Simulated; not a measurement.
# LiCs2F6Ga, RPBE: a self-consistent calculation at fixed positions

Program: an electronic-structure code (development build), plane waves with its own PAW datasets. The cell is disordered. It was generated, and needn't be a real material.

## Input

Lengths are in Å, energies in eV and positions fractional. Keys for the starting density, mixing and convergence are left out.

```yaml
crystal:
  lattice:
    - [5.331052, 0.187625, 0.801629]
    - [1.598235, 6.298622, 0.076418]
    - [0.561793, -0.599967, 5.354027]
  atoms:
    - { symbol: Li, position: [0.731262, 0.191993, 0.829438] }
    - { symbol: Cs, position: [0.796753, 0.541477, 0.23521] }
    - { symbol: Cs, position: [0.337074, 0.135525, 0.485561] }
    - { symbol: F, position: [0.555759, 0.491291, 0.732362] }
    - { symbol: F, position: [0.248283, 0.497, 0.844037] }
    - { symbol: F, position: [0.931452, 0.920461, 0.440341] }
    - { symbol: F, position: [0.879668, 0.486066, 0.711614] }
    - { symbol: F, position: [0.84099, 0.858612, 0.785409] }
    - { symbol: F, position: [0.230176, 0.839557, 0.845799] }
    - { symbol: Ga, position: [0.185286, 0.656168, 0.543457] }
kpoints:
  mp_grid: { grid: [4, 3, 4], shift: [0.5, 0.0, 0.5] }
magnetization:
  spin_polarized: false
scf:
  occupations: { method: fermi_dirac }
  lower_state_search: "off"
hamiltonian:
  pseudopotentials: { kind: paw }
  xc: rpbe
basis:
  ecutwfc: 420
```

## Result

- Free energy: -20213.2562 eV per cell, -2021.3256 eV per atom (its zero depends on the PAW datasets)
- Energy extrapolated to zero smearing: -20213.2015 eV per cell
- Valence electrons: 76
- k-points at the start of the run: 24
- Spin: not polarised

Electrons near each atom are the smooth valence density's integral over a sphere (radii in Å: Li 1.40, Cs 1.40, F 0.96, Ga 1.40). The spheres may overlap, only waves up to 11 Å⁻¹ are summed, and the values aren't ionic charges.

| Atom | Electrons |
|---|---|
| Li 1 | 2.60 |
| Cs 2 | 6.77 |
| Cs 3 | 6.75 |
| F 4 | 6.67 |
| F 5 | 6.72 |
| F 6 | 6.70 |
| F 7 | 6.68 |
| F 8 | 6.74 |
| F 9 | 6.69 |
| Ga 10 | 12.18 |

Long-wave Fourier components of the smooth valence density, as its integral over the cell times exp(-iG·r), in electrons:

| h k l | d, Å | Re | Im |
|---|---|---|---|
| 0 1 0 | 6.172 | -13.7 | 17.4 |
| 0 0 1 | 5.192 | -14.6 | 26.0 |
| 1 0 0 | 4.979 | 11.8 | -5.43 |
| 1 1 0 | 4.628 | 8.86 | 12.8 |
| 0 1 -1 | 4.301 | 5.40 | 5.09 |
| 1 0 1 | 4.225 | -0.99 | 5.61 |
| 1 1 1 | 3.736 | -8.07 | 1.02 |
| 0 1 1 | 3.711 | -7.45 | -12.9 |
| 1 -1 0 | 3.400 | -2.26 | -8.46 |
| 1 -1 1 | 3.281 | -0.65 | 0.74 |
| 1 1 -1 | 3.229 | 4.89 | -14.6 |
| 1 0 -1 | 3.181 | -9.08 | 3.23 |
| 0 2 0 | 3.086 | 13.7 | 2.91 |
| 1 2 0 | 3.078 | -9.32 | 13.7 |

This state isn't known to be the ground state.
